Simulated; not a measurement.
# Mo2Mg2O8Li2, r2SCAN: a self-consistent calculation at fixed positions

Program: an electronic-structure code (development build), plane waves with its own PAW datasets. The cell is a known structure type with other elements put in, at an estimated volume. It was generated, and needn't be a real material.

## Input

Lengths are in Å, energies in eV and positions fractional. Keys for the starting density, mixing and convergence are left out.

```yaml
crystal:
  lattice:
    - [2.8226, 4.319081, 0.0]
    - [2.8226, -4.319081, 0.0]
    - [0.0, 0.0, -6.256832]
  atoms:
    - { symbol: Mo, position: [0.851, 0.149, 0.75] }
    - { symbol: Mo, position: [0.149, 0.851, 0.25] }
    - { symbol: Mg, position: [0.5, 0.5, 0.0] }
    - { symbol: Mg, position: [0.5, 0.5, 0.5] }
    - { symbol: O, position: [0.7335, 0.7717, 0.75] }
    - { symbol: O, position: [0.2665, 0.2283, 0.25] }
    - { symbol: O, position: [0.7717, 0.7335, 0.25] }
    - { symbol: O, position: [0.2283, 0.2665, 0.75] }
    - { symbol: O, position: [0.2584, 0.7416, 0.4686] }
    - { symbol: O, position: [0.7416, 0.2584, 0.9686] }
    - { symbol: O, position: [0.7416, 0.2584, 0.5314] }
    - { symbol: O, position: [0.2584, 0.7416, 0.0314] }
    - { symbol: Li, position: [0.1641, 0.8359, 0.75] }
    - { symbol: Li, position: [0.8359, 0.1641, 0.25] }
kpoints:
  mp_grid: { grid: [4, 4, 3], shift: [0.0, 0.0, 0.5] }
magnetization:
  spin_polarized: false
scf:
  occupations: { method: fermi_dirac }
  lower_state_search: "off"
hamiltonian:
  pseudopotentials: { kind: paw }
  xc: r2scan
basis:
  ecutwfc: 500
```

## Result

- Free energy: -18755.5517 eV per cell, -1339.6823 eV per atom (its zero depends on the PAW datasets)
- Energy extrapolated to zero smearing: -18755.3949 eV per cell
- Valence electrons: 102
- k-points at the start of the run: 14
- Spin: not polarised

Electrons near each atom are the smooth valence density's integral over a sphere (radii in Å: Mo 1.40, Mg 1.40, O 0.95, Li 1.40). The spheres may overlap, only waves up to 11 Å⁻¹ are summed, and the values aren't ionic charges.

| Atom | Electrons |
|---|---|
| Mo 1 | 15.21 |
| Mo 2 | 15.21 |
| Mg 3 | 9.45 |
| Mg 4 | 9.45 |
| O 5 | 5.87 |
| O 6 | 5.87 |
| O 7 | 5.87 |
| O 8 | 5.87 |
| O 9 | 5.97 |
| O 10 | 5.97 |
| O 11 | 5.97 |
| O 12 | 5.97 |
| Li 13 | 3.43 |
| Li 14 | 3.43 |

Long-wave Fourier components of the smooth valence density, as its integral over the cell times exp(-iG·r), in electrons:

| h k l | d, Å | Re | Im |
|---|---|---|---|
| 1 0 0 | 4.726 | -2.66 | 0.00 |
| 0 1 0 | 4.726 | -2.66 | 0.00 |
| 1 -1 0 | 4.319 | 7.74 | 0.00 |
| 1 0 1 | 3.771 | -15.2 | 0.00 |
| 1 0 -1 | 3.771 | 15.2 | 0.00 |
| 0 1 1 | 3.771 | 15.2 | 0.00 |
| 0 1 -1 | 3.771 | -15.2 | 0.00 |
| 1 -1 1 | 3.554 | -17.5 | 0.00 |
| 1 -1 -1 | 3.554 | 17.5 | 0.00 |
| 0 0 2 | 3.128 | -6.72 | 0.00 |
| 1 1 0 | 2.823 | 31.6 | 0.00 |
| 0 1 2 | 2.609 | -24.1 | 0.00 |
| 0 1 -2 | 2.609 | -24.1 | 0.00 |
| 1 0 2 | 2.609 | -24.1 | 0.00 |

This state isn't known to be the ground state.
